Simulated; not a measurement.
# Yb6Sb2Mo, PBE: a self-consistent calculation at fixed positions

Program: an electronic-structure code (development build), plane waves with its own PAW datasets. The cell is a crystal's, with a point defect. It was generated, and needn't be a real material.

## Input

Lengths are in Å, energies in eV and positions fractional. Keys for the starting density, mixing and convergence are left out.

```yaml
crystal:
  lattice:
    - [4.010428, 6.873987, 0.076308]
    - [-3.905331, 6.81331, -0.026513]
    - [0.055239, 0.015445, 4.28539]
  atoms:
    - { symbol: Yb, position: [0.223419, 0.801859, 0.005814] }
    - { symbol: Yb, position: [0.752326, 0.016951, 0.050444] }
    - { symbol: Sb, position: [0.006785, 0.228765, 0.022896] }
    - { symbol: Mo, position: [0.97219, 0.045135, 0.513275] }
    - { symbol: Yb, position: [0.581974, 0.381758, 0.502275] }
    - { symbol: Yb, position: [0.367685, 0.0188, 0.496277] }
    - { symbol: Yb, position: [0.993026, 0.573721, 0.506774] }
    - { symbol: Sb, position: [0.315597, 0.349679, 0.008235] }
    - { symbol: Yb, position: [0.640451, 0.672183, 0.055907] }
kpoints:
  mp_grid: { grid: [3, 3, 4], shift: [0.5, 0.0, 0.5] }
magnetization:
  spin_polarized: false
scf:
  occupations: { method: fermi_dirac }
  lower_state_search: "off"
hamiltonian:
  pseudopotentials: { kind: paw }
  xc: pbe
basis:
  ecutwfc: 420
```

## Result

- Free energy: -100695.3208 eV per cell, -11188.3690 eV per atom (its zero depends on the PAW datasets)
- Energy extrapolated to zero smearing: -100695.0467 eV per cell
- Valence electrons: 188
- k-points at the start of the run: 18
- Spin: not polarised

Electrons near each atom are the smooth valence density's integral over a sphere (radii in Å: Yb 1.40, Sb 1.40, Mo 1.40). The spheres may overlap, only waves up to 11 Å⁻¹ are summed, and the values aren't ionic charges.

| Atom | Electrons |
|---|---|
| Yb 1 | 22.25 |
| Yb 2 | 22.23 |
| Sb 3 | 13.34 |
| Mo 4 | 12.83 |
| Yb 5 | 22.13 |
| Yb 6 | 22.12 |
| Yb 7 | 22.03 |
| Sb 8 | 13.30 |
| Yb 9 | 22.21 |

Long-wave Fourier components of the smooth valence density, as its integral over the cell times exp(-iG·r), in electrons:

| h k l | d, Å | Re | Im |
|---|---|---|---|
| 1 0 0 | 6.896 | -1.72 | 2.14 |
| 1 1 0 | 6.843 | 7.50 | -5.48 |
| 0 1 0 | 6.806 | 10.5 | 2.77 |
| 0 0 1 | 4.284 | 9.95 | -14.2 |
| 2 1 0 | 3.978 | -14.5 | 11.5 |
| 1 -1 0 | 3.957 | -0.21 | -11.5 |
| 1 2 0 | 3.926 | 26.9 | -11.0 |
| 1 0 1 | 3.682 | 7.99 | 8.82 |
| 0 1 -1 | 3.657 | 9.33 | 24.3 |
| 1 1 1 | 3.643 | 10.8 | 0.50 |
| 1 1 -1 | 3.620 | 14.4 | -3.12 |
| 1 0 -1 | 3.598 | -9.27 | 0.65 |
| 0 1 1 | 3.595 | 16.6 | 17.5 |
| 2 0 0 | 3.448 | -1.29 | -9.13 |

This state isn't known to be the ground state.
